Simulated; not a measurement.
# CoPt2Cr, PBE: a self-consistent calculation at fixed positions

Program: an electronic-structure code (development build), plane waves with its own PAW datasets. The cell matches entry 1525473 of the Crystallography Open Database, at 0.988 times its volume per atom.

## Input

Lengths are in Å, energies in eV and positions fractional. Keys for the starting density, mixing and convergence are left out.

```yaml
crystal:
  lattice:
    - [3.803038, 0.0, 0.0]
    - [0.0, 3.803038, 0.0]
    - [0.0, 0.0, 3.730343]
  atoms:
    - { symbol: Co, position: [0.5, 0.5, 0.0] }
    - { symbol: Pt, position: [0.0, 0.5, 0.5] }
    - { symbol: Pt, position: [0.5, 0.0, 0.5] }
    - { symbol: Cr, position: [0.0, 0.0, 0.0] }
kpoints:
  mp_grid: { grid: [5, 5, 5], shift: [0.0, 0.0, 0.0] }
magnetization:
  spin_polarized: false
scf:
  occupations: { method: fermi_dirac }
  lower_state_search: "off"
hamiltonian:
  pseudopotentials: { kind: paw }
  xc: pbe
basis:
  ecutwfc: 420
```

## Result

- Free energy: -33550.1637 eV per cell, -8387.5409 eV per atom (its zero depends on the PAW datasets)
- Energy extrapolated to zero smearing: -33550.0301 eV per cell
- Valence electrons: 67
- k-points at the start of the run: 18
- Spin: not polarised

Electrons near each atom are the smooth valence density's integral over a sphere (radii in Å: Co 1.39, Pt 1.40, Cr 1.40). The spheres may overlap, only waves up to 11 Å⁻¹ are summed, and the values aren't ionic charges.

| Atom | Electrons |
|---|---|
| Co 1 | 16.86 |
| Pt 2 | 17.25 |
| Pt 3 | 17.25 |
| Cr 4 | 13.58 |

Long-wave Fourier components of the smooth valence density, as its integral over the cell times exp(-iG·r), in electrons:

| h k l | d, Å | Re | Im |
|---|---|---|---|
| 0 1 0 | 3.803 | -3.26 | 0.00 |
| 1 0 0 | 3.803 | -3.26 | 0.00 |
| 0 0 1 | 3.730 | -1.13 | 0.00 |
| 1 1 0 | 2.689 | 1.13 | 0.00 |
| 1 -1 0 | 2.689 | 1.13 | 0.00 |
| 0 1 1 | 2.663 | -3.21 | 0.00 |
| 0 1 -1 | 2.663 | -3.21 | 0.00 |
| 1 0 1 | 2.663 | -3.21 | 0.00 |
| 1 0 -1 | 2.663 | -3.21 | 0.00 |
| 1 1 1 | 2.181 | 32.0 | 0.00 |
| 1 1 -1 | 2.181 | 32.0 | 0.00 |
| 1 -1 1 | 2.181 | 32.0 | 0.00 |
| 1 -1 -1 | 2.181 | 32.0 | 0.00 |
| 0 2 0 | 1.901 | 26.9 | 0.00 |

This state isn't known to be the ground state.
